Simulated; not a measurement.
# Ni5Sb, a composed functional: a self-consistent calculation at fixed positions

Program: an electronic-structure code (development build), plane waves with its own PAW datasets. The cell is a known structure type with other elements put in, at an estimated volume. It was generated, and needn't be a real material.

## Input

Lengths are in Å, energies in eV and positions fractional. Keys for the starting density, mixing and convergence are left out.

```yaml
crystal:
  lattice:
    - [4.940642, 0.0, 0.0]
    - [-2.470321, 4.278724, 0.0]
    - [0.0, 0.0, 4.027399]
  atoms:
    - { symbol: Ni, position: [0.5, 0.0, 0.5] }
    - { symbol: Ni, position: [0.5, 0.5, 0.5] }
    - { symbol: Ni, position: [0.0, 0.5, 0.5] }
    - { symbol: Sb, position: [0.0, 0.0, 0.0] }
    - { symbol: Ni, position: [0.3333, 0.6667, 0.0] }
    - { symbol: Ni, position: [0.6666, 0.3333, 0.0] }
kpoints:
  mp_grid: { grid: [3, 3, 3], shift: [0, 0, 0] }
magnetization:
  spin_polarized: false
scf:
  occupations: { method: fermi_dirac, width: 0.1131 }
hamiltonian:
  pseudopotentials: { kind: paw }
  xc:
    exchange: pbe
    correlation: pbe
    exx: [{ coeff: 0.235, omega: 0.706 }, { coeff: 0.036 }]
basis:
  ecutwfc: 420
```

## Result

The hybrid ran on the mesh above. Its free energy and density were then corrected to a 4×4×5 mesh, by adding the change that a PBE run showed between the two meshes.

- Free energy: -35676.3670 eV per cell, -5946.0612 eV per atom (its zero depends on the PAW datasets)
- Valence electrons: 105
- k-points at the start of the run: 8
- Spin: not polarised

Electrons near each atom are the smooth valence density's integral over a sphere (radii in Å: Ni 1.38, Sb 1.40). The spheres may overlap, only waves up to 11 Å⁻¹ are summed, and the values aren't ionic charges.

| Atom | Electrons |
|---|---|
| Ni 1 | 17.75 |
| Ni 2 | 17.75 |
| Ni 3 | 17.75 |
| Sb 4 | 12.85 |
| Ni 5 | 17.76 |
| Ni 6 | 17.76 |

Long-wave Fourier components of the smooth valence density, as its integral over the cell times exp(-iG·r), in electrons:

| h k l | d, Å | Re | Im |
|---|---|---|---|
| 0 1 0 | 4.279 | -20.0 | 0.00 |
| 1 0 0 | 4.279 | -20.0 | 0.00 |
| 1 -1 0 | 4.279 | -20.0 | 0.00 |
| 0 0 1 | 4.027 | -4.50 | 0.00 |
| 0 1 1 | 2.933 | 8.64 | 0.00 |
| 0 1 -1 | 2.933 | 8.64 | 0.00 |
| 1 0 1 | 2.933 | 8.63 | 0.00 |
| 1 0 -1 | 2.933 | 8.63 | 0.00 |
| 1 -1 1 | 2.933 | 8.63 | 0.00 |
| 1 -1 -1 | 2.933 | 8.63 | 0.00 |
| 1 1 0 | 2.470 | 19.6 | 0.01 |
| 1 -2 0 | 2.470 | 19.6 | 0.01 |
| 2 -1 0 | 2.470 | 19.6 | 0.02 |
| 0 2 0 | 2.139 | 28.4 | 0.00 |

This state isn't known to be the ground state.
